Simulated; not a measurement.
# Ni4Si4S2, PBE: a self-consistent calculation at fixed positions

Program: an electronic-structure code (development build), plane waves with its own PAW datasets. The cell is a known structure type with other elements put in, at an estimated volume. It was generated, and needn't be a real material.

## Input

Lengths are in Å, energies in eV and positions fractional. Keys for the starting density, mixing and convergence are left out.

```yaml
crystal:
  lattice:
    - [4.49183, 2.776486, 0.0]
    - [4.49183, -2.776486, 0.0]
    - [-0.056715, -2.776486, -5.90058]
  atoms:
    - { symbol: Ni, position: [0.522, 0.5345, 0.8001] }
    - { symbol: Ni, position: [0.1654, 0.2781, 0.6999] }
    - { symbol: Ni, position: [0.478, 0.4655, 0.1999] }
    - { symbol: Ni, position: [0.8346, 0.7219, 0.3001] }
    - { symbol: Si, position: [0.475, 0.845, 0.978] }
    - { symbol: Si, position: [0.677, 0.503, 0.522] }
    - { symbol: Si, position: [0.525, 0.155, 0.022] }
    - { symbol: Si, position: [0.323, 0.497, 0.478] }
    - { symbol: S, position: [0.8697, 0.8803, 0.75] }
    - { symbol: S, position: [0.1303, 0.1197, 0.25] }
kpoints:
  mp_grid: { grid: [4, 4, 3], shift: [0.0, 0.0, 0.0] }
magnetization:
  spin_polarized: false
scf:
  occupations: { method: fermi_dirac }
  lower_state_search: "off"
hamiltonian:
  pseudopotentials: { kind: paw }
  xc: pbe
basis:
  ecutwfc: 420
```

## Result

- Free energy: -27698.6478 eV per cell, -2769.8648 eV per atom (its zero depends on the PAW datasets)
- Energy extrapolated to zero smearing: -27698.5493 eV per cell
- Valence electrons: 100
- k-points at the start of the run: 26
- Spin: not polarised

Electrons near each atom are the smooth valence density's integral over a sphere (radii in Å: Ni 1.38, Si 1.40, S 1.32). The spheres may overlap, only waves up to 11 Å⁻¹ are summed, and the values aren't ionic charges.

| Atom | Electrons |
|---|---|
| Ni 1 | 18.16 |
| Ni 2 | 18.16 |
| Ni 3 | 18.16 |
| Ni 4 | 18.16 |
| Si 5 | 4.46 |
| Si 6 | 4.46 |
| Si 7 | 4.46 |
| Si 8 | 4.46 |
| S 9 | 5.01 |
| S 10 | 5.01 |

Long-wave Fourier components of the smooth valence density, as its integral over the cell times exp(-iG·r), in electrons:

| h k l | d, Å | Re | Im |
|---|---|---|---|
| 0 1 0 | 4.393 | -32.0 | 0.00 |
| 1 0 -1 | 4.393 | -32.0 | 0.00 |
| 0 1 1 | 4.378 | 15.9 | 0.00 |
| 1 0 0 | 4.378 | -15.9 | 0.00 |
| 1 1 -1 | 3.591 | 0.70 | 0.00 |
| 1 1 1 | 3.558 | 27.6 | 0.00 |
| 0 1 -1 | 3.030 | -19.5 | 0.00 |
| 1 0 -2 | 3.030 | 19.5 | 0.00 |
| 0 1 2 | 3.015 | 1.10 | 0.00 |
| 1 0 1 | 3.015 | 1.10 | 0.00 |
| 0 0 2 | 2.950 | -44.6 | 0.00 |
| 1 -1 -1 | 2.776 | 18.3 | 0.00 |
| 1 2 0 | 2.577 | -28.4 | 0.00 |
| 2 1 -1 | 2.577 | 28.4 | 0.00 |

This state isn't known to be the ground state.
